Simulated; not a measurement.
# Pd2Li4O4, r2SCAN: a self-consistent calculation at fixed positions

Program: an electronic-structure code (development build), plane waves with its own PAW datasets. The cell is strained, with displaced atoms. It was generated, and needn't be a real material.

## Input

Lengths are in Å, energies in eV and positions fractional. Keys for the starting density, mixing and convergence are left out.

```yaml
crystal:
  lattice:
    - [-1.802848, 1.50094, 4.571835]
    - [3.702323, 0.023474, 0.031169]
    - [0.037345, 5.937731, 0.035932]
  atoms:
    - { symbol: Pd, position: [0.015301, 0.045501, 0.977085] }
    - { symbol: Pd, position: [0.02709, 0.99853, 0.475954] }
    - { symbol: Li, position: [0.499751, 0.248554, 0.858463] }
    - { symbol: Li, position: [0.550691, 0.31207, 0.328778] }
    - { symbol: Li, position: [0.428516, 0.743441, 0.635094] }
    - { symbol: Li, position: [0.472147, 0.750265, 0.145619] }
    - { symbol: O, position: [0.265843, 0.143305, 0.134318] }
    - { symbol: O, position: [0.32044, 0.205334, 0.665382] }
    - { symbol: O, position: [0.710697, 0.84377, 0.333871] }
    - { symbol: O, position: [0.725569, 0.889382, 0.815522] }
kpoints:
  mp_grid: { grid: [4, 5, 3], shift: [0.5, 0.5, 0.0] }
magnetization:
  spin_polarized: false
scf:
  occupations: { method: fermi_dirac }
  lower_state_search: "off"
hamiltonian:
  pseudopotentials: { kind: paw }
  xc: r2scan
basis:
  ecutwfc: 500
```

## Result

- Free energy: -17068.2267 eV per cell, -1706.8227 eV per atom (its zero depends on the PAW datasets)
- Energy extrapolated to zero smearing: -17068.2263 eV per cell
- Valence electrons: 72
- k-points at the start of the run: 30
- Spin: not polarised

Electrons near each atom are the smooth valence density's integral over a sphere (radii in Å: Pd 1.40, Li 1.40, O 0.95). The spheres may overlap, only waves up to 11 Å⁻¹ are summed, and the values aren't ionic charges.

| Atom | Electrons |
|---|---|
| Pd 1 | 18.27 |
| Pd 2 | 17.63 |
| Li 3 | 5.37 |
| Li 4 | 3.78 |
| Li 5 | 4.03 |
| Li 6 | 3.79 |
| O 7 | 5.94 |
| O 8 | 5.81 |
| O 9 | 5.76 |
| O 10 | 5.75 |

Long-wave Fourier components of the smooth valence density, as the integral over the cell of the density times exp(-iG·r), in electrons:

| h k l | d, Å | Re | Im |
|---|---|---|---|
| 0 0 1 | 5.628 | 0.57 | 0.55 |
| 1 0 0 | 4.578 | 15.2 | -4.22 |
| 1 0 1 | 4.282 | 1.56 | -1.39 |
| 0 1 0 | 3.452 | 34.8 | -4.65 |
| 1 -1 0 | 3.412 | 36.5 | 1.08 |
| 0 1 1 | 3.124 | 3.63 | -4.37 |
| 1 0 -1 | 3.100 | 0.21 | 0.43 |
| 1 -1 1 | 3.075 | -0.99 | 2.70 |
| 1 0 2 | 2.834 | 9.78 | 1.62 |
| 0 0 2 | 2.814 | 11.5 | 5.09 |
| 0 1 -1 | 2.790 | -0.84 | -4.83 |
| 1 -1 -1 | 2.782 | 1.02 | 3.46 |
| 1 1 1 | 2.417 | -4.44 | -3.93 |
| 2 0 1 | 2.405 | -4.09 | 0.82 |

This state isn't known to be the ground state.
